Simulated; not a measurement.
# Pb6Ce2, PBE: a self-consistent calculation at fixed positions

Program: an electronic-structure code (development build), plane waves with its own PAW datasets. The cell matches entry 1525520 of the Crystallography Open Database, at 1.046 times its volume per atom.

## Input

Lengths are in Å, energies in eV and positions fractional. Keys for the starting density, mixing and convergence are left out.

```yaml
crystal:
  lattice:
    - [4.94689664, 4.94689664, 0.0]
    - [4.94689664, -4.94689664, 0.0]
    - [0.0, 0.0, 4.94689664]
  atoms:
    - { symbol: Pb, position: [0.25, 0.75, 0.5] }
    - { symbol: Pb, position: [0.75, 0.25, 0.5] }
    - { symbol: Pb, position: [0.25, 0.25, 0.5] }
    - { symbol: Pb, position: [0.75, 0.75, 0.5] }
    - { symbol: Pb, position: [0.0, 0.5, 0.0] }
    - { symbol: Pb, position: [0.5, 0.0, 0.0] }
    - { symbol: Ce, position: [0.0, 0.0, 0.0], spin: 1.0 }
    - { symbol: Ce, position: [0.5, 0.5, 0.0], spin: -1.0 }
kpoints:
  mp_grid: { grid: [3, 3, 4], shift: [0.0, 0.0, 0.0] }
magnetization:
  spin_polarized: true
scf:
  occupations: { method: fermi_dirac }
hamiltonian:
  pseudopotentials: { kind: paw }
  xc: pbe
basis:
  ecutwfc: 420
```

## Result

- Free energy: -84592.8735 eV per cell, -10574.1092 eV per atom (its zero depends on the PAW datasets)
- Energy extrapolated to zero smearing: -84592.6787 eV per cell
- Valence electrons: 108
- k-points at the start of the run: 9
- Spin: collinear
- Total spin moment of the cell: about 0.0 μB

Electrons near each atom are the smooth valence density's integral over a sphere (radii in Å: Pb 1.40, Ce 1.40). The spheres may overlap, only waves up to 11 Å⁻¹ are summed, and the values aren't ionic charges. The spin moments are the program's own, from other spheres that don't overlap.

| Atom | Electrons | Spin moment, μB |
|---|---|---|
| Pb 1 | 12.03 | 0.00 |
| Pb 2 | 12.03 | 0.00 |
| Pb 3 | 12.03 | 0.00 |
| Pb 4 | 12.03 | 0.00 |
| Pb 5 | 12.03 | 0.00 |
| Pb 6 | 12.03 | 0.00 |
| Ce 7 | 9.30 | 0.94 |
| Ce 8 | 9.30 | -0.94 |

Long-wave Fourier components of the smooth valence density, as its integral over the cell times exp(-iG·r), in electrons:

| h k l | d, Å | Re | Im |
|---|---|---|---|
| 0 0 1 | 4.947 | -5.41 | 0.00 |
| 1 1 0 | 4.947 | -5.41 | 0.00 |
| 1 -1 0 | 4.947 | -5.41 | 0.00 |
| 0 2 0 | 3.498 | -5.98 | 0.00 |
| 1 1 1 | 3.498 | -5.96 | 0.00 |
| 1 1 -1 | 3.498 | -5.96 | 0.00 |
| 1 -1 1 | 3.498 | -5.96 | 0.00 |
| 1 -1 -1 | 3.498 | -5.96 | 0.00 |
| 2 0 0 | 3.498 | -5.98 | 0.00 |
| 0 2 1 | 2.856 | 50.8 | 0.00 |
| 0 2 -1 | 2.856 | 50.8 | 0.00 |
| 2 0 1 | 2.856 | 50.8 | 0.00 |
| 2 0 -1 | 2.856 | 50.8 | 0.00 |
| 0 0 2 | 2.473 | 41.6 | 0.00 |

This state isn't known to be the ground state. An open f shell has many self-consistent states, and a run often ends in a higher one.
